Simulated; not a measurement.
# HgN2Sm2, PBE: a self-consistent calculation at fixed positions

Program: an electronic-structure code (development build), plane waves with its own PAW datasets. The cell is a known structure type with other elements put in, then strained and with its atoms displaced. It was generated, and needn't be a real material.

## Input

Lengths are in Å, energies in eV and positions fractional. Keys for the starting density, mixing and convergence are left out.

```yaml
crystal:
  lattice:
    - [0.048043, 3.875591, 0.002562]
    - [3.939872, 0.048043, -0.054355]
    - [2.084794, 1.957536, -6.679438]
  atoms:
    - { symbol: Hg, position: [0.030702, 0.014043, 0.018766] }
    - { symbol: "N", position: [0.256498, 0.780794, 0.504457] }
    - { symbol: "N", position: [0.785638, 0.267331, 0.480403] }
    - { symbol: Sm, position: [0.340941, 0.340174, 0.316494] }
    - { symbol: Sm, position: [0.688513, 0.646218, 0.657612] }
kpoints:
  mp_grid: { grid: [5, 5, 3], shift: [0.5, 0.0, 0.0] }
magnetization:
  spin_polarized: false
scf:
  occupations: { method: gaussian, width: 0.0119 }
  lower_state_search: "off"
hamiltonian:
  pseudopotentials: { kind: paw }
  xc: pbe
basis:
  ecutwfc: 420
```

## Result

- Free energy: -31065.6149 eV per cell, -6213.1230 eV per atom (its zero depends on the PAW datasets)
- Energy extrapolated to zero smearing: -31065.6139 eV per cell
- Valence electrons: 62
- k-points at the start of the run: 38
- Spin: not polarised

Electrons near each atom are the smooth valence density's integral over a sphere (radii in Å: Hg 1.40, N 1.02, Sm 1.40). The spheres may overlap, only waves up to 11 Å⁻¹ are summed, and the values aren't ionic charges.

| Atom | Electrons |
|---|---|
| Hg 1 | 18.54 |
| N 2 | 4.85 |
| N 3 | 4.85 |
| Sm 4 | 14.00 |
| Sm 5 | 14.00 |

Long-wave Fourier components of the smooth valence density, as its integral over the cell times exp(-iG·r), in electrons:

| h k l | d, Å | Re | Im |
|---|---|---|---|
| 0 0 1 | 6.652 | -4.71 | -3.65 |
| 0 1 1 | 3.804 | 4.16 | -4.08 |
| 0 1 0 | 3.748 | 2.96 | -1.85 |
| 1 0 0 | 3.722 | 5.53 | -2.02 |
| 1 0 1 | 3.718 | 2.17 | -4.32 |
| 0 0 2 | 3.326 | 10.5 | -4.15 |
| 0 1 2 | 2.986 | 30.0 | -0.52 |
| 1 0 -1 | 2.920 | 27.7 | -3.64 |
| 1 0 2 | 2.915 | 27.4 | -3.88 |
| 0 1 -1 | 2.905 | 29.1 | -0.34 |
| 1 1 1 | 2.796 | 20.5 | -2.51 |
| 1 -1 0 | 2.728 | 20.4 | -3.42 |
| 1 1 2 | 2.595 | 8.06 | -7.35 |
| 1 1 0 | 2.561 | 9.24 | -4.33 |

This state isn't known to be the ground state.
